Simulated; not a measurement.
# Mg8Ca4, LDA: a self-consistent calculation at fixed positions

Program: an electronic-structure code (development build), plane waves with its own PAW datasets. The cell is a known structure type with other elements put in, at an estimated volume, with no exact symmetry. It was generated, and needn't be a real material.

## Input

Lengths are in Å, energies in eV and positions fractional. Keys for the starting density, mixing and convergence are left out.

```yaml
crystal:
  lattice:
    - [3.18677152, 5.40523426, 0.00189481]
    - [-3.11564908, 5.36417203, 0.08135238]
    - [-0.12889939, 0.077968, 10.34395502]
  atoms:
    - { symbol: Mg, position: [0.034624, 0.014196, 0.040694] }
    - { symbol: Mg, position: [0.036015, 0.011692, 0.522893] }
    - { symbol: Mg, position: [0.879664, 0.808132, 0.306701] }
    - { symbol: Mg, position: [0.167313, 0.66001, 0.746489] }
    - { symbol: Mg, position: [0.330099, 0.881695, 0.200653] }
    - { symbol: Mg, position: [0.080014, 0.214865, 0.77969] }
    - { symbol: Mg, position: [0.756622, 0.398929, 0.233241] }
    - { symbol: Mg, position: [0.65691, 0.180066, 0.807346] }
    - { symbol: Ca, position: [0.418815, 0.311594, 0.071192] }
    - { symbol: Ca, position: [0.717035, 0.593236, 0.609868] }
    - { symbol: Ca, position: [0.342798, 0.391255, 0.465227] }
    - { symbol: Ca, position: [0.680216, 0.662935, 0.956962] }
kpoints:
  mp_grid: { grid: [4, 4, 2], shift: [0.0, 0.0, 0.5] }
magnetization:
  spin_polarized: false
scf:
  occupations: { method: fermi_dirac }
  lower_state_search: "off"
hamiltonian:
  pseudopotentials: { kind: paw }
  xc: lda
basis:
  ecutwfc: 420
```

## Result

- Free energy: -22301.8136 eV per cell, -1858.4845 eV per atom (its zero depends on the PAW datasets)
- Energy extrapolated to zero smearing: -22301.6551 eV per cell
- Valence electrons: 120
- k-points at the start of the run: 16
- Spin: not polarised

Electrons near each atom are the smooth valence density's integral over a sphere (radii in Å: Mg 1.40, Ca 1.40). The spheres may overlap, only waves up to 11 Å⁻¹ are summed, and the values aren't ionic charges.

| Atom | Electrons |
|---|---|
| Mg 1 | 9.01 |
| Mg 2 | 8.86 |
| Mg 3 | 8.83 |
| Mg 4 | 8.88 |
| Mg 5 | 9.00 |
| Mg 6 | 8.95 |
| Mg 7 | 8.91 |
| Mg 8 | 8.92 |
| Ca 9 | 8.44 |
| Ca 10 | 8.43 |
| Ca 11 | 8.37 |
| Ca 12 | 8.43 |

Long-wave Fourier components of the smooth valence density, as its integral over the cell times exp(-iG·r), in electrons:

| h k l | d, Å | Re | Im |
|---|---|---|---|
| 0 0 1 | 10.341 | 6.47 | 1.66 |
| 1 0 0 | 5.470 | 10.4 | 3.25 |
| 0 1 0 | 5.407 | 0.89 | -2.80 |
| 1 1 0 | 5.384 | 17.5 | -4.34 |
| 0 0 2 | 5.170 | -9.20 | -5.91 |
| 1 0 -1 | 4.864 | -9.62 | -3.58 |
| 0 1 1 | 4.850 | 13.4 | -9.62 |
| 1 0 1 | 4.808 | -5.97 | 8.29 |
| 1 1 1 | 4.806 | -1.87 | -7.46 |
| 1 1 -1 | 4.745 | 4.13 | -5.28 |
| 0 1 -1 | 4.734 | -1.63 | 0.11 |
| 0 1 2 | 3.793 | 5.88 | -2.48 |
| 1 0 -2 | 3.784 | 3.23 | -6.82 |
| 1 1 2 | 3.758 | -13.7 | -5.16 |

This state isn't known to be the ground state.
